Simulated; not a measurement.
# BaThO3, a composed functional: a self-consistent calculation at fixed positions

Program: an electronic-structure code (development build), plane waves with its own PAW datasets. The cell is strained, with displaced atoms. It was generated, and needn't be a real material.

## Input

Lengths are in Å, energies in eV and positions fractional. Keys for the starting density, mixing and convergence are left out.

```yaml
crystal:
  lattice:
    - [4.479804, 0.002761, -0.011618]
    - [0.002761, 4.469486, -0.008616]
    - [-0.011618, -0.008616, 4.493437]
  atoms:
    - { symbol: Ba, position: [0.989008, 0.976589, 0.993198] }
    - { symbol: Th, position: [0.483438, 0.494345, 0.505028] }
    - { symbol: O, position: [0.500917, 0.511749, 0.006279] }
    - { symbol: O, position: [0.027619, 0.491236, 0.53155] }
    - { symbol: O, position: [0.48173, 0.001546, 0.484982] }
kpoints:
  mp_grid: { grid: [2, 2, 2], shift: [0, 0, 0] }
magnetization:
  spin_polarized: false
scf:
  occupations: { method: fermi_dirac }
hamiltonian:
  pseudopotentials: { kind: paw }
  xc: { preset: r2scan0, exx: 0.233 }
basis:
  ecutwfc: 500
```

## Result

The hybrid ran on the mesh above. Its free energy and density were then corrected to a 4×4×4 mesh, by adding the change that an r2SCAN run showed between the two meshes.

- Free energy: -20920.0336 eV per cell, -4184.0067 eV per atom (its zero depends on the PAW datasets)
- Valence electrons: 40
- k-points at the start of the run: 8
- Spin: not polarised

Electrons near each atom are the smooth valence density's integral over a sphere (radii in Å: Ba 1.40, Th 1.40, O 0.95). The spheres may overlap, only waves up to 11 Å⁻¹ are summed, and the values aren't ionic charges.

| Atom | Electrons |
|---|---|
| Ba 1 | 7.27 |
| Th 2 | 8.99 |
| O 3 | 5.78 |
| O 4 | 5.82 |
| O 5 | 5.78 |

Long-wave Fourier components of the smooth valence density, as the integral over the cell of the density times exp(-iG·r), in electrons:

| h k l | d, Å | Re | Im |
|---|---|---|---|
| 0 0 1 | 4.493 | -6.54 | 0.82 |
| 1 0 0 | 4.480 | -6.72 | -1.87 |
| 0 1 0 | 4.470 | -6.70 | 0.66 |
| 1 0 -1 | 3.181 | 3.31 | 0.50 |
| 0 1 -1 | 3.175 | 3.17 | 2.57 |
| 1 1 0 | 3.166 | 3.22 | 1.08 |
| 1 0 1 | 3.164 | 3.49 | 3.70 |
| 0 1 1 | 3.163 | 3.22 | 0.17 |
| 1 -1 0 | 3.162 | 3.42 | 0.82 |
| 1 1 -1 | 2.596 | 12.1 | 0.15 |
| 1 -1 -1 | 2.587 | 12.0 | -0.13 |
| 1 -1 1 | 2.585 | 11.6 | -0.88 |
| 1 1 1 | 2.580 | 11.6 | -0.63 |
| 0 0 2 | 2.247 | 13.8 | -0.97 |

This state isn't known to be the ground state.
